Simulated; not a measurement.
# ErH2, PBEsol: a self-consistent calculation at fixed positions

Program: an electronic-structure code (development build), plane waves with its own PAW datasets. The cell is a known structure type with other elements put in, at an estimated volume. It was generated, and needn't be a real material.

## Input

Lengths are in Å, energies in eV and positions fractional. Keys for the starting density, mixing and convergence are left out.

```yaml
crystal:
  lattice:
    - [0.0, 2.607273, 2.607273]
    - [2.607273, 0.0, 2.607273]
    - [2.607273, 2.607273, 0.0]
  atoms:
    - { symbol: Er, position: [0.0, 0.0, 0.0] }
    - { symbol: H, position: [0.25, 0.25, 0.25] }
    - { symbol: H, position: [0.75, 0.75, 0.75] }
kpoints:
  mp_grid: { grid: [6, 6, 6], shift: [0.0, 0.0, 0.0] }
magnetization:
  spin_polarized: false
scf:
  occupations: { method: fermi_dirac }
  lower_state_search: "off"
hamiltonian:
  pseudopotentials: { kind: paw }
  xc: pbesol
basis:
  ecutwfc: 420
```

## Result

- Free energy: -12005.7720 eV per cell, -4001.9240 eV per atom (its zero depends on the PAW datasets)
- Energy extrapolated to zero smearing: -12005.4949 eV per cell
- Valence electrons: 24
- k-points at the start of the run: 16
- Spin: not polarised

Electrons near each atom are the smooth valence density's integral over a sphere (radii in Å: Er 1.40, H 0.66). The spheres may overlap, only waves up to 11 Å⁻¹ are summed, and the values aren't ionic charges.

| Atom | Electrons |
|---|---|
| Er 1 | 20.03 |
| H 2 | 0.67 |
| H 3 | 0.67 |

Long-wave Fourier components of the smooth valence density, as its integral over the cell times exp(-iG·r), in electrons:

| h k l | d, Å | Re | Im |
|---|---|---|---|
| 0 0 1 | 3.011 | 14.6 | 0.00 |
| 0 1 0 | 3.011 | 14.6 | 0.00 |
| 1 0 0 | 3.011 | 14.6 | 0.00 |
| 1 1 1 | 3.011 | 14.6 | 0.00 |
| 0 1 1 | 2.607 | 11.8 | 0.00 |
| 1 0 1 | 2.607 | 11.8 | 0.00 |
| 1 1 0 | 2.607 | 11.8 | 0.00 |
| 0 1 -1 | 1.844 | 10.1 | 0.00 |
| 1 0 -1 | 1.844 | 10.1 | 0.00 |
| 1 1 2 | 1.844 | 10.1 | 0.00 |
| 1 2 1 | 1.844 | 10.1 | 0.00 |
| 1 -1 0 | 1.844 | 10.1 | 0.00 |
| 2 1 1 | 1.844 | 10.1 | 0.00 |
| 0 1 2 | 1.572 | 7.28 | 0.00 |

This state isn't known to be the ground state.
